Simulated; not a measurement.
# CaAu2Ge2As, a composed functional: a self-consistent calculation at fixed positions

Program: an electronic-structure code (development build), plane waves with its own PAW datasets. The cell is a crystal's, with a point defect. It was generated, and needn't be a real material.

## Input

Lengths are in Å, energies in eV and positions fractional. Keys for the starting density, mixing and convergence are left out.

```yaml
crystal:
  lattice:
    - [-0.000924, 4.663348, -0.000906]
    - [4.665479, -0.000924, 0.001294]
    - [2.330783, 2.332258, -5.38664]
  atoms:
    - { symbol: Ca, position: [0.986281, 0.963693, 0.014036] }
    - { symbol: Au, position: [0.749326, 0.261548, 0.486775] }
    - { symbol: Au, position: [0.250535, 0.725463, 0.502737] }
    - { symbol: Ge, position: [0.368973, 0.405191, 0.236086] }
    - { symbol: Ge, position: [0.651391, 0.616038, 0.75096] }
    - { symbol: As, position: [0.900043, 0.502335, 0.989362] }
kpoints:
  mp_grid: { grid: [4, 4, 4], shift: [0.0, 0.0, 0.0] }
magnetization:
  spin_polarized: false
scf:
  occupations: { method: fermi_dirac }
  lower_state_search: "off"
hamiltonian:
  pseudopotentials: { kind: paw }
  xc: { exchange: slater, correlation: lda }
basis:
  ecutwfc: 420
```

## Result

- Free energy: -40705.8493 eV per cell, -6784.3082 eV per atom (its zero depends on the PAW datasets)
- Energy extrapolated to zero smearing: -40705.8140 eV per cell
- Valence electrons: 91
- k-points at the start of the run: 36
- Spin: not polarised

Electrons near each atom are the smooth valence density's integral over a sphere (radii in Å: Ca 1.40, Au 1.40, Ge 1.40, As 1.40). The spheres may overlap, only waves up to 11 Å⁻¹ are summed, and the values aren't ionic charges.

| Atom | Electrons |
|---|---|
| Ca 1 | 8.86 |
| Au 2 | 17.88 |
| Au 3 | 17.91 |
| Ge 4 | 13.09 |
| Ge 5 | 13.24 |
| As 6 | 14.88 |

Long-wave Fourier components of the smooth valence density, as its integral over the cell times exp(-iG·r), in electrons:

| h k l | d, Å | Re | Im |
|---|---|---|---|
| 0 0 1 | 5.387 | -10.2 | -0.86 |
| 0 1 0 | 4.282 | -26.4 | 2.86 |
| 0 1 1 | 4.280 | -18.0 | 0.89 |
| 1 0 1 | 4.280 | -0.17 | 8.24 |
| 1 0 0 | 4.279 | 2.54 | 8.68 |
| 1 -1 0 | 3.299 | -7.90 | -6.20 |
| 1 1 1 | 3.298 | -7.40 | -9.06 |
| 0 1 -1 | 2.846 | 9.64 | 1.38 |
| 1 0 2 | 2.846 | 20.7 | 6.35 |
| 0 1 2 | 2.845 | 8.88 | -0.72 |
| 1 0 -1 | 2.845 | 26.5 | 4.79 |
| 1 -1 1 | 2.814 | 24.6 | -7.45 |
| 1 1 0 | 2.813 | 19.4 | -3.06 |
| 1 -1 -1 | 2.812 | 15.9 | -7.04 |

This state isn't known to be the ground state.
